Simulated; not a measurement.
# Ba3Yb4O9, a composed functional: a self-consistent calculation at fixed positions

Program: an electronic-structure code (development build), plane waves with its own PAW datasets. The cell is a known structure type with other elements put in, at an estimated volume. It was generated, and needn't be a real material.

## Input

Lengths are in Å, energies in eV and positions fractional. Keys for the starting density, mixing and convergence are left out.

```yaml
crystal:
  lattice:
    - [6.088246, 0.0, 0.0]
    - [-3.044123, 5.272576, 0.0]
    - [0.0, -3.515047, 8.365815]
  atoms:
    - { symbol: Ba, position: [0.0, 0.0, 0.0] }
    - { symbol: Ba, position: [0.1617, 0.3234, 0.4851] }
    - { symbol: Ba, position: [0.5749, 0.1498, 0.7247] }
    - { symbol: Yb, position: [0.4245, 0.849, 0.2735] }
    - { symbol: Yb, position: [0.8649, 0.7298, 0.5947] }
    - { symbol: Yb, position: [0.7371, 0.4742, 0.2113] }
    - { symbol: Yb, position: [0.2958, 0.5916, 0.8874] }
    - { symbol: O, position: [0.142, 0.131, 0.765] }
    - { symbol: O, position: [0.634, 0.776, 0.765] }
    - { symbol: O, position: [0.989, 0.623, 0.765] }
    - { symbol: O, position: [0.163, 0.752, 0.429] }
    - { symbol: O, position: [0.677, 0.84, 0.429] }
    - { symbol: O, position: [0.589, 0.266, 0.429] }
    - { symbol: O, position: [0.022, 0.433, 0.051] }
    - { symbol: O, position: [0.618, 0.64, 0.051] }
    - { symbol: O, position: [0.411, 0.029, 0.051] }
kpoints:
  mp_grid: { grid: [4, 4, 2], shift: [0.0, 0.0, 0.5] }
magnetization:
  spin_polarized: false
scf:
  occupations: { method: fermi_dirac, width: 0.0137 }
  lower_state_search: "off"
hamiltonian:
  pseudopotentials: { kind: paw }
  xc: { exchange: slater, correlation: pbe }
basis:
  ecutwfc: 420
```

## Result

- Free energy: -76009.5909 eV per cell, -4750.5994 eV per atom (its zero depends on the PAW datasets)
- Energy extrapolated to zero smearing: -76009.5787 eV per cell
- Valence electrons: 180
- k-points at the start of the run: 16
- Spin: not polarised

Electrons near each atom are the smooth valence density's integral over a sphere (radii in Å: Ba 1.40, Yb 1.40, O 0.95). The spheres may overlap, only waves up to 11 Å⁻¹ are summed, and the values aren't ionic charges.

| Atom | Electrons |
|---|---|
| Ba 1 | 7.56 |
| Ba 2 | 7.32 |
| Ba 3 | 7.37 |
| Yb 4 | 22.30 |
| Yb 5 | 22.41 |
| Yb 6 | 22.00 |
| Yb 7 | 22.18 |
| O 8 | 5.58 |
| O 9 | 5.58 |
| O 10 | 5.58 |
| O 11 | 5.55 |
| O 12 | 5.55 |
| O 13 | 5.55 |
| O 14 | 5.53 |
| O 15 | 5.53 |
| O 16 | 5.53 |

Long-wave Fourier components of the smooth valence density, as its integral over the cell times exp(-iG·r), in electrons:

| h k l | d, Å | Re | Im |
|---|---|---|---|
| 0 0 1 | 8.366 | 1.92 | -4.76 |
| 0 1 -1 | 5.160 | -10.2 | -7.72 |
| 1 0 0 | 5.160 | -10.2 | 7.72 |
| 1 -1 0 | 5.160 | -10.2 | -7.72 |
| 0 1 0 | 4.861 | -20.2 | 44.4 |
| 1 0 -1 | 4.861 | -20.2 | -44.4 |
| 1 -1 1 | 4.861 | -20.2 | 44.4 |
| 0 0 2 | 4.183 | -12.2 | 2.86 |
| 0 1 -2 | 4.037 | 4.15 | -6.16 |
| 1 0 1 | 4.037 | 4.15 | 6.16 |
| 1 -1 -1 | 4.037 | 4.15 | -6.16 |
| 1 0 -2 | 3.635 | -17.7 | 8.84 |
| 1 -1 2 | 3.635 | -17.7 | -8.84 |
| 0 1 1 | 3.635 | -17.7 | -8.84 |

This state isn't known to be the ground state.
